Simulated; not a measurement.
# Ca2SeO3, PBEsol: a self-consistent calculation at fixed positions

Program: an electronic-structure code (development build), plane waves with its own PAW datasets. The cell is a known structure type with other elements put in, at an estimated volume. It was generated, and needn't be a real material.

## Input

Lengths are in Å, energies in eV and positions fractional. Keys for the starting density, mixing and convergence are left out.

```yaml
crystal:
  lattice:
    - [0.0, 0.0, 3.444823]
    - [0.0, -3.994472, 0.0]
    - [6.468424, 1.997236, -1.722411]
  atoms:
    - { symbol: Ca, position: [0.65, 0.15, 0.3] }
    - { symbol: Ca, position: [0.35, 0.85, 0.7] }
    - { symbol: Se, position: [0.0, 0.5, 0.0] }
    - { symbol: O, position: [0.84, 0.34, 0.68] }
    - { symbol: O, position: [0.16, 0.66, 0.32] }
    - { symbol: O, position: [0.0, 0.0, 0.0] }
kpoints:
  mp_grid: { grid: [5, 5, 3], shift: [0.0, 0.0, 0.0] }
magnetization:
  spin_polarized: false
scf:
  occupations: { method: fermi_dirac, width: 0.0198 }
  lower_state_search: "off"
hamiltonian:
  pseudopotentials: { kind: paw }
  xc: pbesol
basis:
  ecutwfc: 420
```

## Result

- Free energy: -10698.3906 eV per cell, -1783.0651 eV per atom (its zero depends on the PAW datasets)
- Energy extrapolated to zero smearing: -10698.3899 eV per cell
- Valence electrons: 54
- k-points at the start of the run: 38
- Spin: not polarised

Electrons near each atom are the smooth valence density's integral over a sphere (radii in Å: Ca 1.40, Se 1.40, O 0.95). The spheres may overlap, only waves up to 11 Å⁻¹ are summed, and the values aren't ionic charges.

| Atom | Electrons |
|---|---|
| Ca 1 | 8.41 |
| Ca 2 | 8.41 |
| Se 3 | 15.35 |
| O 4 | 5.58 |
| O 5 | 5.58 |
| O 6 | 5.67 |

Long-wave Fourier components of the smooth valence density, as its integral over the cell times exp(-iG·r), in electrons:

| h k l | d, Å | Re | Im |
|---|---|---|---|
| 0 0 1 | 6.468 | 10.1 | 0.00 |
| 0 1 0 | 3.817 | -4.95 | 0.00 |
| 0 1 -1 | 3.817 | -4.95 | 0.00 |
| 1 0 0 | 3.329 | 14.0 | 0.00 |
| 1 0 -1 | 3.329 | 14.0 | 0.00 |
| 0 0 2 | 3.234 | 0.43 | 0.00 |
| 0 1 1 | 2.930 | -7.93 | 0.00 |
| 0 1 -2 | 2.930 | -7.93 | 0.00 |
| 1 0 1 | 2.692 | 15.5 | 0.00 |
| 1 0 -2 | 2.692 | 15.5 | 0.00 |
| 1 -1 0 | 2.609 | -23.6 | 0.00 |
| 1 1 -1 | 2.609 | -23.6 | 0.00 |
| 1 1 0 | 2.419 | 0.72 | 0.00 |
| 1 1 -2 | 2.419 | 0.72 | 0.00 |

This state isn't known to be the ground state.
